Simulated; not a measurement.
# Sb2I5, PBEsol with spin-orbit coupling: a self-consistent calculation at fixed positions

Program: an electronic-structure code (development build), plane waves with its own PAW datasets. The cell is a crystal's, with a point defect. It was generated, and needn't be a real material.

## Input

Lengths are in Å, energies in eV and positions fractional. Keys for the starting density, mixing and convergence are left out.

```yaml
crystal:
  lattice:
    - [3.630648, 6.163928, -0.179447]
    - [-3.743691, 6.229193, -0.065535]
    - [-0.068413, -4.262774, 6.955337]
  atoms:
    - { symbol: Sb, position: [0.135352, 0.21033, 0.55807] }
    - { symbol: Sb, position: [0.78102, 0.81464, 0.43543] }
    - { symbol: I, position: [0.426831, 0.072826, 0.207038] }
    - { symbol: I, position: [0.693311, 0.46168, 0.23189] }
    - { symbol: I, position: [0.116672, 0.736104, 0.245937] }
    - { symbol: I, position: [0.570007, 0.956082, 0.760683] }
    - { symbol: I, position: [0.962332, 0.221494, 0.744634] }
kpoints:
  mp_grid: { grid: [3, 3, 3], shift: [0.5, 0.0, 0.0] }
magnetization:
  noncollinear: true
  spin_orbit: true
scf:
  occupations: { method: cold, width: 0.0435 }
hamiltonian:
  pseudopotentials: { kind: paw_fr }
  xc: pbesol
basis:
  ecutwfc: 420
```

## Result

- Free energy: -49996.2583 eV per cell, -7142.3226 eV per atom (its zero depends on the PAW datasets)
- Energy extrapolated to zero smearing: -49996.2576 eV per cell
- Valence electrons: 115
- k-points at the start of the run: 14
- Spin: spinor wavefunctions, with every site's spin moment under 0.01 μB

Electrons near each atom are the smooth valence density's integral over a sphere (radii in Å: Sb 1.40, I 1.40). The spheres may overlap, only waves up to 11 Å⁻¹ are summed, and the values aren't ionic charges.

| Atom | Electrons |
|---|---|
| Sb 1 | 13.21 |
| Sb 2 | 13.03 |
| I 3 | 15.07 |
| I 4 | 15.15 |
| I 5 | 15.02 |
| I 6 | 15.06 |
| I 7 | 15.29 |

Long-wave Fourier components of the smooth valence density, as its integral over the cell times exp(-iG·r), in electrons:

| h k l | d, Å | Re | Im |
|---|---|---|---|
| 0 0 1 | 6.867 | -17.8 | -15.1 |
| 0 1 0 | 6.113 | 22.6 | -6.35 |
| 1 1 -1 | 5.996 | -4.82 | 12.6 |
| 1 0 0 | 5.932 | 4.43 | 9.83 |
| 1 0 -1 | 5.478 | -11.1 | -12.0 |
| 0 1 -1 | 5.412 | -28.1 | -18.0 |
| 1 1 0 | 5.217 | -22.7 | -14.0 |
| 1 1 -2 | 4.039 | 6.15 | 6.85 |
| 0 1 1 | 4.023 | 16.5 | 15.6 |
| 1 0 1 | 3.895 | -15.8 | 6.01 |
| 1 -1 0 | 3.685 | -4.94 | -2.82 |
| 1 2 -1 | 3.631 | -11.1 | -3.19 |
| 2 1 -1 | 3.573 | -9.78 | 22.1 |
| 1 0 -2 | 3.522 | 22.5 | -5.34 |

A later search on this cell and these settings reached a lower state, so the state above isn't the ground state.
